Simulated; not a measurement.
# Ba4Zn2P4, a composed functional: a self-consistent calculation at fixed positions

Program: an electronic-structure code (development build), plane waves with its own PAW datasets. The cell matches entry 2022224 of the Crystallography Open Database, at 0.988 times its volume per atom.

## Input

Lengths are in Å, energies in eV and positions fractional. Keys for the starting density, mixing and convergence are left out.

```yaml
crystal:
  lattice:
    - [-3.36459353, 6.52798875, 3.17982974]
    - [3.36459353, -6.52798875, 3.17982974]
    - [3.36459353, 6.52798875, -3.17982974]
  atoms:
    - { symbol: Ba, position: [0.3597, 0.19118, 0.55088] }
    - { symbol: Ba, position: [0.6403, 0.80882, 0.44912] }
    - { symbol: Ba, position: [0.1403, 0.69118, 0.83148] }
    - { symbol: Ba, position: [0.8597, 0.30882, 0.16852] }
    - { symbol: Zn, position: [0.25, 0.25, 0.0] }
    - { symbol: Zn, position: [0.75, 0.75, 0.0] }
    - { symbol: P, position: [0.10649, 0.20008, 0.30657] }
    - { symbol: P, position: [0.89351, 0.79992, 0.69343] }
    - { symbol: P, position: [0.39351, 0.70008, 0.09359] }
    - { symbol: P, position: [0.60649, 0.29992, 0.90641] }
kpoints:
  mp_grid: { grid: [3, 4, 3], shift: [0.0, 0.0, 0.0] }
magnetization:
  spin_polarized: false
scf:
  occupations: { method: tetrahedron }
  lower_state_search: "off"
hamiltonian:
  pseudopotentials: { kind: paw }
  xc:
    exchange: { pbe: { weight: 1.0, kappa: 1.012, mu: 0.1727 } }
    correlation: lyp
basis:
  ecutwfc: 420
```

## Result

- Free energy: -33206.0321 eV per cell, -3320.6032 eV per atom (its zero depends on the PAW datasets)
- Valence electrons: 84
- k-points at the start of the run: 19
- Spin: not polarised

Electrons near each atom are the smooth valence density's integral over a sphere (radii in Å: Ba 1.40, Zn 1.40, P 1.39). The spheres may overlap, only waves up to 11 Å⁻¹ are summed, and the values aren't ionic charges.

| Atom | Electrons |
|---|---|
| Ba 1 | 7.40 |
| Ba 2 | 7.40 |
| Ba 3 | 7.40 |
| Ba 4 | 7.40 |
| Zn 5 | 11.40 |
| Zn 6 | 11.40 |
| P 7 | 4.50 |
| P 8 | 4.50 |
| P 9 | 4.50 |
| P 10 | 4.50 |

Long-wave Fourier components of the smooth valence density, as its integral over the cell times exp(-iG·r), in electrons:

| h k l | d, Å | Re | Im |
|---|---|---|---|
| 1 -1 1 | 6.528 | 20.1 | 0.00 |
| 0 0 1 | 5.981 | 18.8 | 0.00 |
| 1 -1 0 | 5.981 | 18.8 | 0.00 |
| 1 0 1 | 3.772 | 7.38 | 0.00 |
| 0 1 -2 | 3.772 | 7.38 | 0.00 |
| 1 -2 1 | 3.772 | -7.38 | 0.00 |
| 2 -1 0 | 3.772 | -7.38 | 0.00 |
| 1 -1 2 | 3.654 | 22.8 | 0.00 |
| 2 -2 1 | 3.654 | 22.8 | 0.00 |
| 1 -1 -1 | 3.365 | -2.21 | 0.00 |
| 2 -2 2 | 3.264 | -5.13 | 0.00 |
| 1 1 -1 | 3.180 | 6.47 | 0.00 |
| 0 0 2 | 2.991 | 17.3 | 0.00 |
| 2 -2 0 | 2.991 | 17.3 | 0.00 |

This state isn't known to be the ground state.
